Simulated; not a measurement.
# Au4In2OsGe2, PBE: a self-consistent calculation at fixed positions

Program: an electronic-structure code (development build), plane waves with its own PAW datasets. The cell is a crystal's, with a point defect. It was generated, and needn't be a real material.

## Input

Lengths are in Å, energies in eV and positions fractional. Keys for the starting density, mixing and convergence are left out.

```yaml
crystal:
  lattice:
    - [6.831897, -0.091756, 0.072047]
    - [-3.495412, 6.187678, 0.009404]
    - [0.043541, 0.031701, 4.295161]
  atoms:
    - { symbol: Au, position: [0.414084, 0.991788, 0.490289] }
    - { symbol: Au, position: [0.587839, 0.60215, 0.527296] }
    - { symbol: Au, position: [0.005637, 0.416969, 0.483689] }
    - { symbol: Au, position: [0.017485, 0.988736, 0.485128] }
    - { symbol: In, position: [0.744845, 6.1e-05, 0.973358] }
    - { symbol: Os, position: [0.278223, 0.281077, 0.974902] }
    - { symbol: In, position: [0.998723, 0.752429, 0.998927] }
    - { symbol: Ge, position: [0.329142, 0.660145, 0.996275] }
    - { symbol: Ge, position: [0.678377, 0.336499, 0.987313] }
kpoints:
  mp_grid: { grid: [3, 3, 4], shift: [0.5, 0.5, 0.5] }
magnetization:
  spin_polarized: false
scf:
  occupations: { method: fermi_dirac }
  lower_state_search: "off"
hamiltonian:
  pseudopotentials: { kind: paw }
  xc: pbe
basis:
  ecutwfc: 420
```

## Result

- Free energy: -83764.2685 eV per cell, -9307.1409 eV per atom (its zero depends on the PAW datasets)
- Energy extrapolated to zero smearing: -83764.1828 eV per cell
- Valence electrons: 146
- k-points at the start of the run: 18
- Spin: not polarised

Electrons near each atom are the smooth valence density's integral over a sphere (radii in Å: Au 1.40, In 1.40, Os 1.40, Ge 1.40). The spheres may overlap, only waves up to 11 Å⁻¹ are summed, and the values aren't ionic charges.

| Atom | Electrons |
|---|---|
| Au 1 | 17.75 |
| Au 2 | 17.75 |
| Au 3 | 17.69 |
| Au 4 | 17.96 |
| In 5 | 11.53 |
| Os 6 | 14.55 |
| In 7 | 11.59 |
| Ge 8 | 12.95 |
| Ge 9 | 12.89 |

Long-wave Fourier components of the smooth valence density, as its integral over the cell times exp(-iG·r), in electrons:

| h k l | d, Å | Re | Im |
|---|---|---|---|
| 0 1 0 | 6.140 | 0.86 | 1.10 |
| 1 -1 0 | 6.037 | 4.89 | 0.17 |
| 1 0 0 | 5.902 | 1.54 | -4.37 |
| 0 0 1 | 4.294 | -5.30 | 3.45 |
| 1 -2 0 | 3.553 | 7.03 | -12.0 |
| 0 1 1 | 3.544 | -8.80 | -6.76 |
| 1 -1 1 | 3.518 | -4.65 | 4.84 |
| 1 0 1 | 3.515 | -9.03 | -4.23 |
| 0 1 -1 | 3.494 | -9.06 | -2.42 |
| 1 -1 -1 | 3.481 | -2.66 | -3.01 |
| 1 1 0 | 3.470 | 6.25 | -5.72 |
| 1 0 -1 | 3.431 | -4.75 | 4.88 |
| 2 -1 0 | 3.414 | 7.54 | 0.28 |
| 0 2 0 | 3.070 | 15.8 | 5.47 |

This state isn't known to be the ground state.
